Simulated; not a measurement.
# Gd2Pd6B2, PBE: a self-consistent calculation at fixed positions

Program: an electronic-structure code (development build), plane waves with its own PAW datasets. The cell is strained, with displaced atoms. It was generated, and needn't be a real material.

## Input

Lengths are in Å, energies in eV and positions fractional. Keys for the starting density, mixing and convergence are left out.

```yaml
crystal:
  lattice:
    - [4.214408, -0.053807, -4.433777]
    - [-0.066336, 4.259892, -0.012529]
    - [4.070054, -0.078866, 4.289423]
  atoms:
    - { symbol: Gd, position: [0.980685, 0.06158, 0.028609] }
    - { symbol: Gd, position: [0.528605, 0.000376, 0.48658] }
    - { symbol: Pd, position: [0.225334, 0.529553, 0.753532] }
    - { symbol: Pd, position: [0.77274, 0.545888, 0.225625] }
    - { symbol: Pd, position: [0.984342, 0.023291, 0.519873] }
    - { symbol: Pd, position: [0.458507, 0.985633, 0.941026] }
    - { symbol: Pd, position: [0.270611, 0.535502, 0.26565] }
    - { symbol: Pd, position: [0.725522, 0.474379, 0.763416] }
    - { symbol: B, position: [0.054516, 0.468138, 0.51443] }
    - { symbol: B, position: [0.463907, 0.573139, 0.986604] }
kpoints:
  mp_grid: { grid: [3, 4, 3], shift: [0.5, 0.5, 0.0] }
magnetization:
  spin_polarized: false
scf:
  occupations: { method: fermi_dirac }
  lower_state_search: "off"
hamiltonian:
  pseudopotentials: { kind: paw }
  xc: pbe
basis:
  ecutwfc: 420
```

## Result

- Free energy: -60801.6562 eV per cell, -6080.1656 eV per atom (its zero depends on the PAW datasets)
- Energy extrapolated to zero smearing: -60800.7394 eV per cell
- Valence electrons: 150
- k-points at the start of the run: 18
- Spin: not polarised

Electrons near each atom are the smooth valence density's integral over a sphere (radii in Å: Gd 1.40, Pd 1.40, B 1.15). The spheres may overlap, only waves up to 11 Å⁻¹ are summed, and the values aren't ionic charges.

| Atom | Electrons |
|---|---|
| Gd 1 | 15.98 |
| Gd 2 | 15.99 |
| Pd 3 | 17.99 |
| Pd 4 | 17.42 |
| Pd 5 | 17.58 |
| Pd 6 | 17.75 |
| Pd 7 | 17.59 |
| Pd 8 | 17.44 |
| B 9 | 3.77 |
| B 10 | 3.65 |

Long-wave Fourier components of the smooth valence density, as its integral over the cell times exp(-iG·r), in electrons:

| h k l | d, Å | Re | Im |
|---|---|---|---|
| 1 0 0 | 6.108 | 0.76 | 0.66 |
| 0 0 1 | 5.904 | 1.42 | 4.38 |
| 1 0 -1 | 4.360 | -6.13 | 3.75 |
| 0 1 0 | 4.258 | -5.60 | 2.23 |
| 1 0 1 | 4.139 | -2.77 | -5.54 |
| 1 -1 0 | 3.524 | -5.46 | 10.2 |
| 0 1 -1 | 3.499 | -8.76 | -2.54 |
| 1 1 0 | 3.463 | 4.01 | -5.22 |
| 0 1 1 | 3.410 | 1.56 | 2.33 |
| 1 1 -1 | 3.056 | -0.60 | -13.2 |
| 2 0 0 | 3.054 | -0.73 | 5.87 |
| 1 -1 -1 | 3.036 | -2.16 | 3.20 |
| 1 -1 1 | 3.016 | 2.02 | -13.2 |
| 0 0 2 | 2.952 | -2.88 | 4.17 |

This state isn't known to be the ground state.
